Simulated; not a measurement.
# Se4Tl2Pd2, r2SCAN: a self-consistent calculation at fixed positions

Program: an electronic-structure code (development build), plane waves with its own PAW datasets. The cell is a known structure type with other elements put in, then strained and with its atoms displaced. It was generated, and needn't be a real material.

## Input

Lengths are in Å, energies in eV and positions fractional. Keys for the starting density, mixing and convergence are left out.

```yaml
crystal:
  lattice:
    - [-0.004341, 5.918284, -0.000652]
    - [5.918476, -0.004341, -0.001356]
    - [2.958416, 2.95762, -5.886549]
  atoms:
    - { symbol: Se, position: [0.375419, 0.354196, 0.751011] }
    - { symbol: Se, position: [0.648803, 0.121875, 0.249607] }
    - { symbol: Se, position: [0.877727, 0.890489, 0.756999] }
    - { symbol: Se, position: [0.104193, 0.617217, 0.251596] }
    - { symbol: Tl, position: [0.503993, 0.49732, 0.002146] }
    - { symbol: Tl, position: [0.232054, 0.749889, 0.498657] }
    - { symbol: Pd, position: [0.994067, 0.000489, 0.99424] }
    - { symbol: Pd, position: [0.754799, 0.25219, 0.489984] }
kpoints:
  mp_grid: { grid: [4, 4, 3], shift: [0.0, 0.0, 0.5] }
magnetization:
  spin_polarized: false
scf:
  occupations: { method: fermi_dirac }
  lower_state_search: "off"
hamiltonian:
  pseudopotentials: { kind: paw }
  xc: r2scan
basis:
  ecutwfc: 500
```

## Result

- Free energy: -58802.3485 eV per cell, -7350.2936 eV per atom (its zero depends on the PAW datasets)
- Energy extrapolated to zero smearing: -58802.2752 eV per cell
- Valence electrons: 126
- k-points at the start of the run: 26
- Spin: not polarised

Electrons near each atom are the smooth valence density's integral over a sphere (radii in Å: Se 1.40, Tl 1.40, Pd 1.40). The spheres may overlap, only waves up to 11 Å⁻¹ are summed, and the values aren't ionic charges.

| Atom | Electrons |
|---|---|
| Se 1 | 15.08 |
| Se 2 | 15.14 |
| Se 3 | 15.18 |
| Se 4 | 15.15 |
| Tl 5 | 11.44 |
| Tl 6 | 11.42 |
| Pd 7 | 17.38 |
| Pd 8 | 17.36 |

Long-wave Fourier components of the smooth valence density, as its integral over the cell times exp(-iG·r), in electrons:

| h k l | d, Å | Re | Im |
|---|---|---|---|
| 0 0 1 | 5.886 | 0.63 | -0.67 |
| 0 1 1 | 5.289 | 7.02 | 8.43 |
| 1 0 1 | 5.288 | 7.61 | -5.94 |
| 1 0 0 | 5.287 | 9.74 | 8.70 |
| 0 1 0 | 5.287 | 7.00 | -7.96 |
| 1 -1 0 | 4.188 | 0.11 | -0.15 |
| 1 1 1 | 4.182 | -0.01 | 0.45 |
| 1 -1 -1 | 3.413 | 40.1 | -46.9 |
| 1 -1 1 | 3.412 | 43.3 | 48.6 |
| 1 1 2 | 3.410 | 40.3 | -43.2 |
| 1 1 0 | 3.408 | 40.3 | 47.1 |
| 0 1 2 | 3.271 | 3.85 | -1.37 |
| 1 0 2 | 3.271 | 1.87 | 5.44 |
| 1 0 -1 | 3.270 | 0.82 | -2.25 |

This state isn't known to be the ground state.
